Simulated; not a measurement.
# Zn2Sn2As4, LDA: a self-consistent calculation at fixed positions

Program: an electronic-structure code (development build), plane waves with its own PAW datasets. The cell is a crystal's, with a point defect. It was generated, and needn't be a real material.

## Input

Lengths are in Å, energies in eV and positions fractional. Keys for the starting density, mixing and convergence are left out.

```yaml
crystal:
  lattice:
    - [-0.055604, 5.70956, -0.019438]
    - [5.797791, -0.055604, -0.013243]
    - [2.884337, 2.846416, -5.760628]
  atoms:
    - { symbol: Zn, position: [0.518653, 0.515945, 0.00367] }
    - { symbol: Sn, position: [0.251278, 0.743052, 0.504554] }
    - { symbol: As, position: [0.39658, 0.383504, 0.73408] }
    - { symbol: As, position: [0.664353, 0.126299, 0.253167] }
    - { symbol: As, position: [0.854905, 0.865639, 0.76348] }
    - { symbol: As, position: [0.100107, 0.612433, 0.275107] }
    - { symbol: Sn, position: [0.010884, 0.029651, 0.018431] }
    - { symbol: Zn, position: [0.76131, 0.233106, 0.483887] }
kpoints:
  mp_grid: { grid: [4, 4, 3], shift: [0.5, 0.0, 0.0] }
magnetization:
  spin_polarized: false
scf:
  occupations: { method: fermi_dirac }
  lower_state_search: "off"
hamiltonian:
  pseudopotentials: { kind: paw }
  xc: lda
basis:
  ecutwfc: 420
```

## Result

- Free energy: -37345.8026 eV per cell, -4668.2253 eV per atom (its zero depends on the PAW datasets)
- Energy extrapolated to zero smearing: -37345.8016 eV per cell
- Valence electrons: 112
- k-points at the start of the run: 24
- Spin: not polarised

Electrons near each atom are the smooth valence density's integral over a sphere (radii in Å: Zn 1.40, Sn 1.40, As 1.40). The spheres may overlap, only waves up to 11 Å⁻¹ are summed, and the values aren't ionic charges.

| Atom | Electrons |
|---|---|
| Zn 1 | 11.34 |
| Sn 2 | 12.46 |
| As 3 | 14.26 |
| As 4 | 14.49 |
| As 5 | 14.21 |
| As 6 | 14.25 |
| Sn 7 | 12.59 |
| Zn 8 | 11.60 |

Long-wave Fourier components of the smooth valence density, as its integral over the cell times exp(-iG·r), in electrons:

| h k l | d, Å | Re | Im |
|---|---|---|---|
| 0 0 1 | 5.744 | -2.56 | -2.25 |
| 0 1 1 | 5.185 | -0.49 | -2.91 |
| 0 1 0 | 5.166 | -0.51 | 0.04 |
| 1 0 1 | 5.126 | 2.81 | -3.20 |
| 1 0 0 | 5.098 | 2.93 | 5.49 |
| 1 -1 0 | 4.107 | 0.41 | 4.98 |
| 1 1 1 | 4.029 | -1.19 | -9.73 |
| 1 -1 1 | 3.344 | 39.1 | 41.1 |
| 1 -1 -1 | 3.339 | 34.8 | -42.9 |
| 1 1 2 | 3.311 | 30.0 | -46.9 |
| 1 1 0 | 3.286 | 35.0 | 38.3 |
| 0 1 2 | 3.202 | -1.57 | -1.29 |
| 1 0 2 | 3.190 | -4.05 | -0.91 |
| 0 1 -1 | 3.188 | 4.43 | 1.05 |

This state isn't known to be the ground state.
